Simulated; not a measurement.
# Ce6C3B2Br3, PBE: a self-consistent calculation at fixed positions

Program: an electronic-structure code (development build), plane waves with its own PAW datasets. The cell is disordered. It was generated, and needn't be a real material.

## Input

Lengths are in Å, energies in eV and positions fractional. Keys for the starting density, mixing and convergence are left out.

```yaml
crystal:
  lattice:
    - [6.914363, -0.30136, 0.254717]
    - [0.241334, 7.474269, -0.47995]
    - [-0.37459, -1.627588, 6.146456]
  atoms:
    - { symbol: Ce, position: [0.662648, 0.694485, 0.04864] }
    - { symbol: Ce, position: [0.979656, 0.98886, 0.902248] }
    - { symbol: Ce, position: [0.450889, 0.103476, 0.785998] }
    - { symbol: Ce, position: [0.241688, 0.560618, 0.743092] }
    - { symbol: C, position: [0.297334, 0.89748, 0.392658] }
    - { symbol: B, position: [0.49928, 0.09877, 0.216013] }
    - { symbol: B, position: [0.316254, 0.892257, 0.059868] }
    - { symbol: Br, position: [0.571839, 0.729448, 0.509707] }
    - { symbol: Br, position: [0.76998, 0.340816, 0.124393] }
    - { symbol: Br, position: [0.552563, 0.39056, 0.436383] }
    - { symbol: Ce, position: [0.834598, 0.101622, 0.443905] }
    - { symbol: Ce, position: [0.18788, 0.414971, 0.189832] }
    - { symbol: C, position: [0.98612, 0.776166, 0.475491] }
    - { symbol: C, position: [0.047235, 0.735598, 0.110886] }
kpoints:
  mp_grid: { grid: [3, 3, 3], shift: [0.5, 0.0, 0.0] }
magnetization:
  spin_polarized: false
scf:
  occupations: { method: fermi_dirac }
  lower_state_search: "off"
hamiltonian:
  pseudopotentials: { kind: paw }
  xc: pbe
basis:
  ecutwfc: 420
```

## Result

- Free energy: -48857.4491 eV per cell, -3489.8178 eV per atom (its zero depends on the PAW datasets)
- Energy extrapolated to zero smearing: -48856.7793 eV per cell
- Valence electrons: 111
- k-points at the start of the run: 14
- Spin: not polarised

Electrons near each atom are the smooth valence density's integral over a sphere (radii in Å: Ce 1.40, C 1.06, B 1.15, Br 1.40). The spheres may overlap, only waves up to 11 Å⁻¹ are summed, and the values aren't ionic charges.

| Atom | Electrons |
|---|---|
| Ce 1 | 9.37 |
| Ce 2 | 9.45 |
| Ce 3 | 9.39 |
| Ce 4 | 9.41 |
| C 5 | 3.18 |
| B 6 | 2.52 |
| B 7 | 2.52 |
| Br 8 | 6.26 |
| Br 9 | 6.33 |
| Br 10 | 6.47 |
| Ce 11 | 9.40 |
| Ce 12 | 9.39 |
| C 13 | 3.22 |
| C 14 | 3.33 |

Long-wave Fourier components of the smooth valence density, as its integral over the cell times exp(-iG·r), in electrons:

| h k l | d, Å | Re | Im |
|---|---|---|---|
| 0 1 0 | 7.102 | 3.56 | 3.51 |
| 1 0 0 | 6.924 | -3.16 | -0.20 |
| 0 0 1 | 6.037 | 5.43 | -5.16 |
| 0 1 -1 | 5.556 | 1.98 | -4.97 |
| 1 -1 0 | 5.004 | 2.23 | 6.31 |
| 1 1 0 | 4.913 | 6.41 | 10.2 |
| 1 0 -1 | 4.590 | -2.25 | 0.92 |
| 1 0 1 | 4.511 | 13.2 | -6.18 |
| 1 1 -1 | 4.337 | -2.10 | -4.88 |
| 1 -1 1 | 4.330 | 4.33 | -3.74 |
| 0 1 1 | 4.011 | -3.80 | 8.98 |
| 0 2 -1 | 3.604 | -13.1 | -7.68 |
| 0 2 0 | 3.551 | 3.88 | -4.18 |
| 1 -1 -1 | 3.505 | 2.67 | -4.38 |

This state isn't known to be the ground state.
